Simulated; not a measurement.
# O8Si4Ni2, a composed functional +U: a self-consistent calculation at fixed positions

Program: an electronic-structure code (development build), plane waves with its own PAW datasets. The cell is a known structure type with other elements put in, then strained and with its atoms displaced. It was generated, and needn't be a real material.

## Input

Lengths are in Å, energies in eV and positions fractional. Keys for the starting density, mixing and convergence are left out.

```yaml
crystal:
  lattice:
    - [5.016109, 3.011814, 0.033213]
    - [5.007497, -2.997395, -0.002549]
    - [1.493537, -0.025057, -4.547277]
  atoms:
    - { symbol: O, position: [0.52134, 0.781991, 0.023683] }
    - { symbol: O, position: [0.230487, 0.496779, 0.454843] }
    - { symbol: O, position: [0.490745, 0.196085, 0.977176] }
    - { symbol: O, position: [0.779346, 0.487031, 0.515341] }
    - { symbol: Si, position: [0.958119, 0.699615, 0.351851] }
    - { symbol: Si, position: [0.299086, 0.073016, 0.105196] }
    - { symbol: Si, position: [0.090533, 0.312247, 0.614971] }
    - { symbol: Si, position: [0.733897, 0.920046, 0.877215] }
    - { symbol: Ni, position: [0.352433, 0.636383, 0.721302] }
    - { symbol: Ni, position: [0.652324, 0.32447, 0.257616] }
    - { symbol: O, position: [0.967441, 0.763564, 0.016158] }
    - { symbol: O, position: [0.20111, 0.053327, 0.480815] }
    - { symbol: O, position: [0.033164, 0.223752, 0.958485] }
    - { symbol: O, position: [0.796912, 0.929951, 0.510188] }
kpoints:
  mp_grid: { grid: [4, 4, 4], shift: [0.5, 0.0, 0.5] }
magnetization:
  spin_polarized: false
scf:
  occupations: { method: fermi_dirac }
  lower_state_search: "off"
hamiltonian:
  pseudopotentials: { kind: paw }
  xc: { exchange: { pbe: 0.23, slater: 0.77 }, correlation: pbesol }
  hubbard:
    projectors: all-electron-ortho-atomic
    sites:
      - { species: Ni, l: d, u_eff: 5.81 }
      - { species: O, l: p, u_eff: 6.7 }
basis:
  ecutwfc: 420
```

## Result

- Free energy: -18366.0419 eV per cell, -1311.8601 eV per atom (its zero depends on the PAW datasets)
- Energy extrapolated to zero smearing: -18365.9685 eV per cell
- Valence electrons: 100
- k-points at the start of the run: 32
- Spin: not polarised

Electrons near each atom are the smooth valence density's integral over a sphere (radii in Å: O 0.95, Si 1.40, Ni 1.38). The spheres may overlap, only waves up to 11 Å⁻¹ are summed, and the values aren't ionic charges.

| Atom | Electrons |
|---|---|
| O 1 | 5.93 |
| O 2 | 6.07 |
| O 3 | 6.06 |
| O 4 | 5.79 |
| Si 5 | 8.05 |
| Si 6 | 7.46 |
| Si 7 | 7.85 |
| Si 8 | 7.63 |
| Ni 9 | 17.54 |
| Ni 10 | 17.54 |
| O 11 | 6.20 |
| O 12 | 5.97 |
| O 13 | 6.03 |
| O 14 | 6.06 |

Eigenvalues of the Hubbard occupation matrices (for one spin):

- O 1 2p: 0.81 0.88 0.90
- O 2 2p: 0.84 0.85 0.89
- O 3 2p: 0.82 0.89 0.90
- O 4 2p: 0.79 0.85 0.91
- Ni 9 3d: 0.82 0.95 0.96 0.96 0.96
- Ni 10 3d: 0.79 0.94 0.96 0.97 0.97
- O 11 2p: 0.84 0.89 0.91
- O 12 2p: 0.81 0.88 0.92
- O 13 2p: 0.82 0.87 0.91
- O 14 2p: 0.81 0.89 0.92

Long-wave Fourier components of the smooth valence density, as its integral over the cell times exp(-iG·r), in electrons:

| h k l | d, Å | Re | Im |
|---|---|---|---|
| 1 0 0 | 5.098 | -11.2 | 0.14 |
| 0 1 0 | 5.069 | -12.2 | -1.84 |
| 1 1 0 | 4.766 | 19.2 | 3.82 |
| 0 0 1 | 4.552 | -3.41 | -0.79 |
| 1 1 1 | 3.959 | -3.12 | -0.23 |
| 0 1 1 | 3.725 | -11.4 | -2.77 |
| 1 0 1 | 3.692 | 15.8 | 2.30 |
| 1 0 -1 | 3.160 | -24.2 | 1.63 |
| 0 1 -1 | 3.126 | 27.5 | 1.04 |
| 1 -1 0 | 3.004 | -3.40 | 1.16 |
| 1 1 -1 | 2.877 | -7.38 | -0.04 |
| 2 1 0 | 2.816 | -17.4 | -1.67 |
| 1 2 0 | 2.801 | -20.5 | -3.41 |
| 1 2 1 | 2.752 | -23.2 | -6.71 |

This state isn't known to be the ground state.
